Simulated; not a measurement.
# Pb4Cr4P4, PBEsol: a self-consistent calculation at fixed positions

Program: an electronic-structure code (development build), plane waves with its own PAW datasets. The cell is a known structure type with other elements put in, at an estimated volume. It was generated, and needn't be a real material.

## Input

Lengths are in Å, energies in eV and positions fractional. Keys for the starting density, mixing and convergence are left out.

```yaml
crystal:
  lattice:
    - [6.753424, 0.0, 0.0]
    - [0.0, 4.132174, 0.0]
    - [0.0, 0.0, 7.708605]
  atoms:
    - { symbol: Pb, position: [0.1448, 0.25, 0.5613] }
    - { symbol: Pb, position: [0.3552, 0.75, 0.0613] }
    - { symbol: Pb, position: [0.6448, 0.25, 0.9387] }
    - { symbol: Pb, position: [0.8552, 0.75, 0.4387] }
    - { symbol: Cr, position: [0.0272, 0.25, 0.1715] }
    - { symbol: Cr, position: [0.4728, 0.75, 0.6715] }
    - { symbol: Cr, position: [0.5272, 0.25, 0.3285] }
    - { symbol: Cr, position: [0.9728, 0.75, 0.8285] }
    - { symbol: P, position: [0.7667, 0.25, 0.6237] }
    - { symbol: P, position: [0.7333, 0.75, 0.1237] }
    - { symbol: P, position: [0.2667, 0.25, 0.8763] }
    - { symbol: P, position: [0.2333, 0.75, 0.3763] }
kpoints:
  mp_grid: { grid: [3, 4, 3], shift: [0.0, 0.5, 0.0] }
magnetization:
  spin_polarized: false
scf:
  occupations: { method: fermi_dirac }
  lower_state_search: "off"
hamiltonian:
  pseudopotentials: { kind: paw }
  xc: pbesol
basis:
  ecutwfc: 420
```

## Result

- Free energy: -63359.6042 eV per cell, -5279.9670 eV per atom (its zero depends on the PAW datasets)
- Energy extrapolated to zero smearing: -63359.1935 eV per cell
- Valence electrons: 132
- k-points at the start of the run: 8
- Spin: not polarised

Electrons near each atom are the smooth valence density's integral over a sphere (radii in Å: Pb 1.40, Cr 1.40, P 1.39). The spheres may overlap, only waves up to 11 Å⁻¹ are summed, and the values aren't ionic charges.

| Atom | Electrons |
|---|---|
| Pb 1 | 12.38 |
| Pb 2 | 12.38 |
| Pb 3 | 12.38 |
| Pb 4 | 12.38 |
| Cr 5 | 12.95 |
| Cr 6 | 12.95 |
| Cr 7 | 12.95 |
| Cr 8 | 12.95 |
| P 9 | 4.69 |
| P 10 | 4.69 |
| P 11 | 4.69 |
| P 12 | 4.69 |

Long-wave Fourier components of the smooth valence density, as its integral over the cell times exp(-iG·r), in electrons:

| h k l | d, Å | Re | Im |
|---|---|---|---|
| 1 0 1 | 5.080 | -3.54 | 0.00 |
| 1 0 -1 | 5.080 | -3.54 | 0.00 |
| 0 0 2 | 3.854 | 3.18 | 0.00 |
| 0 1 1 | 3.642 | -16.5 | 0.00 |
| 0 1 -1 | 3.642 | 16.5 | 0.00 |
| 2 0 0 | 3.377 | 21.1 | 0.00 |
| 1 0 2 | 3.348 | -15.3 | 0.00 |
| 1 0 -2 | 3.348 | 15.3 | 0.00 |
| 1 1 1 | 3.205 | 14.5 | 0.00 |
| 1 1 -1 | 3.205 | 14.5 | 0.00 |
| 1 -1 1 | 3.205 | -14.5 | 0.00 |
| 1 -1 -1 | 3.205 | -14.5 | 0.00 |
| 2 0 1 | 3.093 | -1.16 | 0.00 |
| 2 0 -1 | 3.093 | 1.16 | 0.00 |

This state isn't known to be the ground state.
